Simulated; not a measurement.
# AgCl, PBE: a self-consistent calculation at fixed positions

Program: an electronic-structure code (development build), plane waves with its own PAW datasets. The cell is a known structure type with other elements put in, then strained and with its atoms displaced. It was generated, and needn't be a real material.

## Input

Lengths are in Å, energies in eV and positions fractional. Keys for the starting density, mixing and convergence are left out.

```yaml
crystal:
  lattice:
    - [-2.944448, 2.965647, -0.017304]
    - [2.946535, -0.016546, 3.184127]
    - [2.948617, 2.969753, -0.0173]
  atoms:
    - { symbol: Ag, position: [0.983015, 0.993479, 0.992879] }
    - { symbol: Cl, position: [0.521015, 0.035201, 0.461374] }
kpoints:
  mp_grid: { grid: [5, 6, 5], shift: [0.5, 0.5, 0.0] }
magnetization:
  spin_polarized: false
scf:
  occupations: { method: fermi_dirac }
  lower_state_search: "off"
hamiltonian:
  pseudopotentials: { kind: paw }
  xc: pbe
basis:
  ecutwfc: 420
```

## Result

- Free energy: -8670.6746 eV per cell, -4335.3373 eV per atom (its zero depends on the PAW datasets)
- Energy extrapolated to zero smearing: -8670.6745 eV per cell
- Valence electrons: 26
- k-points at the start of the run: 75
- Spin: not polarised

Electrons near each atom are the smooth valence density's integral over a sphere (radii in Å: Ag 1.40, Cl 1.28). The spheres may overlap, only waves up to 11 Å⁻¹ are summed, and the values aren't ionic charges.

| Atom | Electrons |
|---|---|
| Ag 1 | 17.71 |
| Cl 2 | 6.11 |

Long-wave Fourier components of the smooth valence density, as its integral over the cell times exp(-iG·r), in electrons:

| h k l | d, Å | Re | Im |
|---|---|---|---|
| 0 0 1 | 3.510 | 9.81 | -0.41 |
| 1 -1 0 | 3.507 | 9.68 | 0.54 |
| 0 1 1 | 3.484 | 9.62 | 1.10 |
| 1 0 0 | 3.481 | 9.62 | 2.04 |
| 0 1 0 | 3.184 | 16.9 | -0.29 |
| 1 0 1 | 2.967 | 15.8 | 2.28 |
| 1 -1 -1 | 2.946 | 15.9 | -0.25 |
| 1 -1 1 | 2.184 | 11.1 | 1.63 |
| 1 -2 -1 | 2.163 | 11.1 | -0.07 |
| 1 0 -1 | 2.163 | 11.0 | -0.06 |
| 1 1 1 | 2.158 | 10.9 | 1.60 |
| 0 1 2 | 2.092 | 10.5 | 1.59 |
| 2 -1 0 | 2.089 | 10.4 | 1.48 |
| 0 1 -1 | 1.899 | 6.91 | 0.46 |

This state isn't known to be the ground state.
